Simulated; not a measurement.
# Cl8Pa2, HSE06: a self-consistent calculation at fixed positions

Program: an electronic-structure code (development build), plane waves with its own PAW datasets. The cell is a known structure type with other elements put in, at an estimated volume. It was generated, and needn't be a real material.

## Input

Lengths are in Å, energies in eV and positions fractional. Keys for the starting density, mixing and convergence are left out.

```yaml
crystal:
  lattice:
    - [-4.254663, 4.254663, 3.836623]
    - [4.254663, -4.254663, 3.836623]
    - [4.254663, 4.254663, -3.836623]
  atoms:
    - { symbol: Cl, position: [0.361, 0.804, 0.557] }
    - { symbol: Cl, position: [0.804, 0.747, 0.443] }
    - { symbol: Cl, position: [0.747, 0.804, 0.943] }
    - { symbol: Cl, position: [0.804, 0.361, 0.057] }
    - { symbol: Cl, position: [0.639, 0.196, 0.443] }
    - { symbol: Cl, position: [0.196, 0.639, 0.943] }
    - { symbol: Cl, position: [0.253, 0.196, 0.057] }
    - { symbol: Cl, position: [0.196, 0.253, 0.557] }
    - { symbol: Pa, position: [0.125, 0.875, 0.25] }
    - { symbol: Pa, position: [0.875, 0.125, 0.75] }
kpoints:
  mp_grid: { grid: [2, 2, 2], shift: [0, 0, 0] }
magnetization:
  spin_polarized: false
scf:
  occupations: { method: fermi_dirac }
hamiltonian:
  pseudopotentials: { kind: paw }
  xc: hse06
basis:
  ecutwfc: 420
```

## Result

The hybrid ran on the mesh above. Its free energy and density were then corrected to a 3×3×3 mesh, by adding the change that a PBE run showed between the two meshes.

- Free energy: -35957.2746 eV per cell, -3595.7275 eV per atom (its zero depends on the PAW datasets)
- Valence electrons: 82
- k-points at the start of the run: 4
- Spin: not polarised

Electrons near each atom are the smooth valence density's integral over a sphere (radii in Å: Cl 1.28, Pa 1.40). The spheres may overlap, only waves up to 11 Å⁻¹ are summed, and the values aren't ionic charges.

| Atom | Electrons |
|---|---|
| Cl 1 | 6.26 |
| Cl 2 | 6.26 |
| Cl 3 | 6.26 |
| Cl 4 | 6.26 |
| Cl 5 | 6.26 |
| Cl 6 | 6.26 |
| Cl 7 | 6.26 |
| Cl 8 | 6.26 |
| Pa 9 | 9.50 |
| Pa 10 | 9.50 |

Long-wave Fourier components of the smooth valence density, as its integral over the cell times exp(-iG·r), in electrons:

| h k l | d, Å | Re | Im |
|---|---|---|---|
| 0 1 0 | 5.699 | 13.1 | 0.00 |
| 0 1 -1 | 5.699 | -13.1 | 0.00 |
| 1 0 0 | 5.699 | 13.1 | 0.00 |
| 1 0 -1 | 5.699 | 13.1 | 0.00 |
| 1 -1 1 | 4.255 | -19.2 | 0.00 |
| 1 -1 -1 | 4.255 | 19.2 | 0.00 |
| 0 1 1 | 3.409 | -1.61 | 0.00 |
| 0 1 -2 | 3.409 | 1.61 | 0.00 |
| 1 0 1 | 3.409 | 1.61 | 0.00 |
| 1 0 -2 | 3.409 | 1.61 | 0.00 |
| 1 -2 0 | 3.409 | 1.61 | 0.00 |
| 1 -2 1 | 3.409 | 1.61 | 0.00 |
| 2 -1 0 | 3.409 | 1.61 | 0.00 |
| 2 -1 -1 | 3.409 | -1.61 | 0.00 |

This state isn't known to be the ground state.
